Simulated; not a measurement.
# NaWF3, PBE0: a self-consistent calculation at fixed positions

Program: an electronic-structure code (development build), plane waves with its own PAW datasets. The cell is a known structure type with other elements put in, then strained and with its atoms displaced. It was generated, and needn't be a real material.

## Input

Lengths are in Å, energies in eV and positions fractional. Keys for the starting density, mixing and convergence are left out.

```yaml
crystal:
  lattice:
    - [4.07898, 0.015507, 0.007624]
    - [0.015507, 4.014244, -1.8e-05]
    - [0.007624, -1.8e-05, 4.003573]
  atoms:
    - { symbol: Na, position: [0.970839, 0.977704, 0.952224] }
    - { symbol: W, position: [0.491199, 0.516739, 0.53902], spin: 1.0 }
    - { symbol: F, position: [0.496365, 0.509754, 0.017826] }
    - { symbol: F, position: [0.009413, 0.45775, 0.45218] }
    - { symbol: F, position: [0.542664, 0.005183, 0.495145] }
kpoints:
  mp_grid: { grid: [3, 3, 3], shift: [0, 0, 0] }
magnetization:
  spin_polarized: true
scf:
  occupations: { method: fermi_dirac }
hamiltonian:
  pseudopotentials: { kind: paw }
  xc: pbe0
basis:
  ecutwfc: 420
```

## Result

The hybrid ran on the mesh above. Its free energy and density were then corrected to a 5×5×5 mesh, by adding the change that a PBE run showed between the two meshes.

- Free energy: -14292.5557 eV per cell, -2858.5111 eV per atom (its zero depends on the PAW datasets)
- Valence electrons: 44
- k-points at the start of the run: 14
- Spin: collinear
- Total spin moment of the cell: about 2.5 μB

Electrons near each atom are the smooth valence density's integral over a sphere (radii in Å: Na 1.40, W 1.40, F 0.96). The spheres may overlap, only waves up to 11 Å⁻¹ are summed, and the values aren't ionic charges. The spin moments are the program's own, from other spheres that don't overlap.

| Atom | Electrons | Spin moment, μB |
|---|---|---|
| Na 1 | 8.24 | 0.00 |
| W 2 | 12.91 | 1.02 |
| F 3 | 6.86 | 0.11 |
| F 4 | 6.81 | 0.06 |
| F 5 | 6.84 | 0.09 |

Long-wave Fourier components of the smooth valence density, as its integral over the cell times exp(-iG·r), in electrons:

| h k l | d, Å | Re | Im |
|---|---|---|---|
| 1 0 0 | 4.079 | -8.19 | 1.92 |
| 0 1 0 | 4.014 | -8.07 | 0.61 |
| 0 0 1 | 4.004 | -8.03 | 1.83 |
| 1 1 0 | 2.872 | 8.24 | 2.00 |
| 1 0 1 | 2.863 | 7.31 | -0.35 |
| 1 0 -1 | 2.852 | 7.92 | 0.91 |
| 1 -1 0 | 2.850 | 8.41 | 4.80 |
| 0 1 -1 | 2.835 | 7.93 | -0.18 |
| 0 1 1 | 2.835 | 6.30 | 4.14 |
| 1 1 1 | 2.337 | 12.7 | 5.35 |
| 1 1 -1 | 2.331 | 14.3 | -2.52 |
| 1 -1 1 | 2.325 | 14.0 | 1.24 |
| 1 -1 -1 | 2.319 | 13.5 | -6.61 |
| 2 0 0 | 2.039 | 20.8 | 0.00 |

This state isn't known to be the ground state.
